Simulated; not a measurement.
# P2Cu2Li, revPBE: a self-consistent calculation at fixed positions

Program: an electronic-structure code (development build), plane waves with its own PAW datasets. The cell matches entry 2107157 of the Crystallography Open Database, at 1.036 times its volume per atom.

## Input

Lengths are in Å, energies in eV and positions fractional. Keys for the starting density, mixing and convergence are left out.

```yaml
crystal:
  lattice:
    - [-1.96627711, 1.96627711, 4.83096125]
    - [1.96627711, -1.96627711, 4.83096125]
    - [1.96627711, 1.96627711, -4.83096125]
  atoms:
    - { symbol: P, position: [0.388, 0.388, 0.0] }
    - { symbol: P, position: [0.612, 0.612, 0.0] }
    - { symbol: Cu, position: [0.75, 0.25, 0.5] }
    - { symbol: Cu, position: [0.25, 0.75, 0.5] }
    - { symbol: Li, position: [0.0, 0.0, 0.0] }
kpoints:
  mp_grid: { grid: [5, 5, 6], shift: [0.0, 0.0, 0.0] }
magnetization:
  spin_polarized: false
scf:
  occupations: { method: methfessel_paxton, width: 0.0723 }
  lower_state_search: "off"
hamiltonian:
  pseudopotentials: { kind: paw }
  xc: revpbe
basis:
  ecutwfc: 420
```

## Result

- Free energy: -14980.6639 eV per cell, -2996.1328 eV per atom (its zero depends on the PAW datasets)
- Energy extrapolated to zero smearing: -14980.6641 eV per cell
- Valence electrons: 51
- k-points at the start of the run: 48
- Spin: not polarised

Electrons near each atom are the smooth valence density's integral over a sphere (radii in Å: P 1.39, Cu 1.40, Li 1.40). The spheres may overlap, only waves up to 11 Å⁻¹ are summed, and the values aren't ionic charges.

| Atom | Electrons |
|---|---|
| P 1 | 4.80 |
| P 2 | 4.80 |
| Cu 3 | 18.75 |
| Cu 4 | 18.75 |
| Li 5 | 2.50 |

Long-wave Fourier components of the smooth valence density, as its integral over the cell times exp(-iG·r), in electrons:

| h k l | d, Å | Re | Im |
|---|---|---|---|
| 1 1 -1 | 4.831 | -30.5 | 0.00 |
| 0 1 0 | 3.642 | -1.80 | 0.00 |
| 0 1 -1 | 3.642 | -1.80 | 0.00 |
| 1 0 0 | 3.642 | -1.80 | 0.00 |
| 1 0 -1 | 3.642 | -1.80 | 0.00 |
| 0 0 1 | 2.781 | -23.5 | 0.00 |
| 1 -1 0 | 2.781 | -23.5 | 0.00 |
| 2 1 -2 | 2.492 | 2.73 | 0.00 |
| 1 2 -2 | 2.492 | 2.73 | 0.00 |
| 1 2 -1 | 2.492 | 2.73 | 0.00 |
| 2 1 -1 | 2.492 | 2.73 | 0.00 |
| 2 2 -2 | 2.416 | 25.6 | 0.00 |
| 0 2 -1 | 2.410 | 27.8 | 0.00 |
| 1 1 0 | 2.410 | 27.8 | 0.00 |

This state isn't known to be the ground state.
